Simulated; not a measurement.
# HoCoO2, LDA: a self-consistent calculation at fixed positions

Program: an electronic-structure code (development build), plane waves with its own PAW datasets. The cell is a known structure type with other elements put in, at an estimated volume. It was generated, and needn't be a real material.

## Input

Lengths are in Å, energies in eV and positions fractional. Keys for the starting density, mixing and convergence are left out.

```yaml
crystal:
  lattice:
    - [1.57226808, 2.72324631, 0.0]
    - [-1.57226808, 2.72324631, 0.0]
    - [0.0, -1.81549754, 5.23218454]
  symmetry: { detect: false, time_reversal: true }
  atoms:
    - { symbol: Ho, position: [0.0, 0.0, 0.0], spin: 4.0 }
    - { symbol: Co, position: [0.5, 0.5, 0.5], spin: 3.0 }
    - { symbol: O, position: [0.2397, 0.2397, 0.7191] }
    - { symbol: O, position: [0.7603, 0.7603, 0.2809] }
kpoints:
  mp_grid: { grid: [7, 7, 4], shift: [0.0, 0.0, 0.0] }
magnetization:
  spin_polarized: true
scf:
  occupations: { method: fermi_dirac }
  lower_state_search: "off"
hamiltonian:
  pseudopotentials: { kind: paw }
  xc: lda
basis:
  ecutwfc: 420
```

## Result

- Free energy: -17275.0849 eV per cell, -4318.7712 eV per atom (its zero depends on the PAW datasets)
- Energy extrapolated to zero smearing: -17274.9052 eV per cell
- Valence electrons: 50
- k-points at the start of the run: 99
- Spin: collinear
- Total spin moment of the cell: about 6.0 μB

Electrons near each atom are the smooth valence density's integral over a sphere (radii in Å: Ho 1.40, Co 1.39, O 0.95). The spheres may overlap, only waves up to 11 Å⁻¹ are summed, and the values aren't ionic charges. The spin moments are the program's own, from other spheres that don't overlap.

| Atom | Electrons | Spin moment, μB |
|---|---|---|
| Ho 1 | 19.31 | 3.49 |
| Co 2 | 16.64 | 2.18 |
| O 3 | 5.67 | 0.15 |
| O 4 | 5.67 | 0.15 |

Long-wave Fourier components of the smooth valence density, as its integral over the cell times exp(-iG·r), in electrons:

| h k l | d, Å | Re | Im |
|---|---|---|---|
| 0 0 1 | 5.232 | 0.42 | 0.00 |
| 0 1 0 | 2.683 | 1.21 | 0.00 |
| 1 0 0 | 2.683 | 1.21 | 0.00 |
| 1 1 -1 | 2.683 | 1.21 | 0.00 |
| 0 0 2 | 2.616 | 16.4 | 0.00 |
| 0 1 -1 | 2.573 | 15.7 | 0.00 |
| 1 0 -1 | 2.573 | 15.7 | 0.00 |
| 1 1 0 | 2.573 | 15.7 | 0.00 |
| 0 1 1 | 2.237 | 27.8 | 0.00 |
| 1 0 1 | 2.237 | 27.8 | 0.00 |
| 1 1 -2 | 2.237 | 27.8 | 0.00 |
| 0 1 -2 | 2.057 | 1.75 | 0.00 |
| 1 0 -2 | 2.057 | 1.75 | 0.00 |
| 1 1 1 | 2.057 | 1.75 | 0.00 |

This state isn't known to be the ground state. An open f shell has many self-consistent states, and a run often ends in a higher one.
